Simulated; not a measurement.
# TaCuN2, HSE06: a self-consistent calculation at fixed positions

Program: an electronic-structure code (development build), plane waves with its own PAW datasets. The cell is strained, with displaced atoms. It was generated, and needn't be a real material.

## Input

Lengths are in Å, energies in eV and positions fractional. Keys for the starting density, mixing and convergence are left out.

```yaml
crystal:
  lattice:
    - [3.277277, -0.083284, -0.054168]
    - [-1.710765, 2.716504, -0.008934]
    - [-0.052317, -1.860325, 6.081116]
  atoms:
    - { symbol: Ta, position: [0.475892, 0.987296, 0.481804], spin: 0.0 }
    - { symbol: Cu, position: [0.0096, 0.988303, 0.991351], spin: 1.0 }
    - { symbol: "N", position: [0.154927, 0.271351, 0.383317], spin: 0.0 }
    - { symbol: "N", position: [0.906062, 0.780884, 0.62942], spin: 0.0 }
kpoints:
  mp_grid: { grid: [4, 4, 2], shift: [0, 0, 0] }
magnetization:
  spin_polarized: true
scf:
  occupations: { method: cold, width: 0.0184 }
hamiltonian:
  pseudopotentials: { kind: paw }
  xc: hse06
basis:
  ecutwfc: 420
```

## Result

The hybrid ran on the mesh above. Its free energy and density were then corrected to a 7×7×3 mesh, by adding the change that a PBE run showed between the two meshes.

- Free energy: -17323.8621 eV per cell, -4330.9655 eV per atom (its zero depends on the PAW datasets)
- Valence electrons: 42
- k-points at the start of the run: 20
- Spin: collinear, with every site's spin moment under 0.01 μB

Electrons near each atom are the smooth valence density's integral over a sphere (radii in Å: Ta 1.40, Cu 1.40, N 1.02). The spheres may overlap, only waves up to 11 Å⁻¹ are summed, and the values aren't ionic charges.

| Atom | Electrons |
|---|---|
| Ta 1 | 12.35 |
| Cu 2 | 18.13 |
| N 3 | 5.37 |
| N 4 | 5.14 |

Long-wave Fourier components of the smooth valence density, as its integral over the cell times exp(-iG·r), in electrons:

| h k l | d, Å | Re | Im |
|---|---|---|---|
| 0 0 1 | 6.053 | 0.40 | 0.08 |
| 0 0 2 | 3.026 | 21.1 | 3.09 |
| 1 -1 0 | 2.831 | 13.0 | -2.46 |
| 1 -1 1 | 2.715 | 19.3 | -0.07 |
| 1 0 0 | 2.680 | 12.7 | -2.60 |
| 0 1 -1 | 2.654 | 12.5 | -0.08 |
| 1 0 -1 | 2.643 | 19.0 | -1.31 |
| 0 1 0 | 2.544 | 18.7 | 1.33 |
| 1 -1 -1 | 2.436 | 12.1 | -2.69 |
| 0 1 -2 | 2.330 | 12.0 | -0.65 |
| 1 0 1 | 2.295 | 11.9 | 2.32 |
| 1 -1 2 | 2.230 | 4.88 | -1.22 |
| 1 0 -2 | 2.227 | 4.51 | -1.38 |
| 0 1 1 | 2.124 | 4.81 | 1.48 |

This state isn't known to be the ground state.
